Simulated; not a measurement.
# AlRh, RPBE: a self-consistent calculation at fixed positions

Program: an electronic-structure code (development build), plane waves with its own PAW datasets. The cell is a known structure type with other elements put in, at an estimated volume. It was generated, and needn't be a real material.

## Input

Lengths are in Å, energies in eV and positions fractional. Keys for the starting density, mixing and convergence are left out.

```yaml
crystal:
  lattice:
    - [3.042467, 0.0, 0.0]
    - [0.0, 3.042467, 0.0]
    - [0.0, 0.0, 3.042467]
  atoms:
    - { symbol: Al, position: [0.0, 0.0, 0.0] }
    - { symbol: Rh, position: [0.5, 0.5, 0.5] }
kpoints:
  mp_grid: { grid: [6, 6, 6], shift: [0.5, 0.5, 0.5] }
magnetization:
  spin_polarized: false
scf:
  occupations: { method: fermi_dirac }
  lower_state_search: "off"
hamiltonian:
  pseudopotentials: { kind: paw }
  xc: rpbe
basis:
  ecutwfc: 420
```

## Result

- Free energy: -6952.9605 eV per cell, -3476.4802 eV per atom (its zero depends on the PAW datasets)
- Energy extrapolated to zero smearing: -6952.9516 eV per cell
- Valence electrons: 20
- k-points at the start of the run: 10
- Spin: not polarised

Electrons near each atom are the smooth valence density's integral over a sphere (radii in Å: Al 1.40, Rh 1.40). The spheres may overlap, only waves up to 11 Å⁻¹ are summed, and the values aren't ionic charges.

| Atom | Electrons |
|---|---|
| Al 1 | 2.39 |
| Rh 2 | 16.42 |

Long-wave Fourier components of the smooth valence density, as its integral over the cell times exp(-iG·r), in electrons:

| h k l | d, Å | Re | Im |
|---|---|---|---|
| 0 0 1 | 3.042 | -10.3 | 0.00 |
| 0 1 0 | 3.042 | -10.3 | 0.00 |
| 1 0 0 | 3.042 | -10.3 | 0.00 |
| 0 1 1 | 2.151 | 7.30 | 0.00 |
| 0 1 -1 | 2.151 | 7.30 | 0.00 |
| 1 0 1 | 2.151 | 7.30 | 0.00 |
| 1 0 -1 | 2.151 | 7.30 | 0.00 |
| 1 1 0 | 2.151 | 7.30 | 0.00 |
| 1 -1 0 | 2.151 | 7.30 | 0.00 |
| 1 1 1 | 1.757 | -5.50 | 0.00 |
| 1 1 -1 | 1.757 | -5.50 | 0.00 |
| 1 -1 1 | 1.757 | -5.50 | 0.00 |
| 1 -1 -1 | 1.757 | -5.50 | 0.00 |
| 0 0 2 | 1.521 | 3.76 | 0.00 |

This state isn't known to be the ground state.
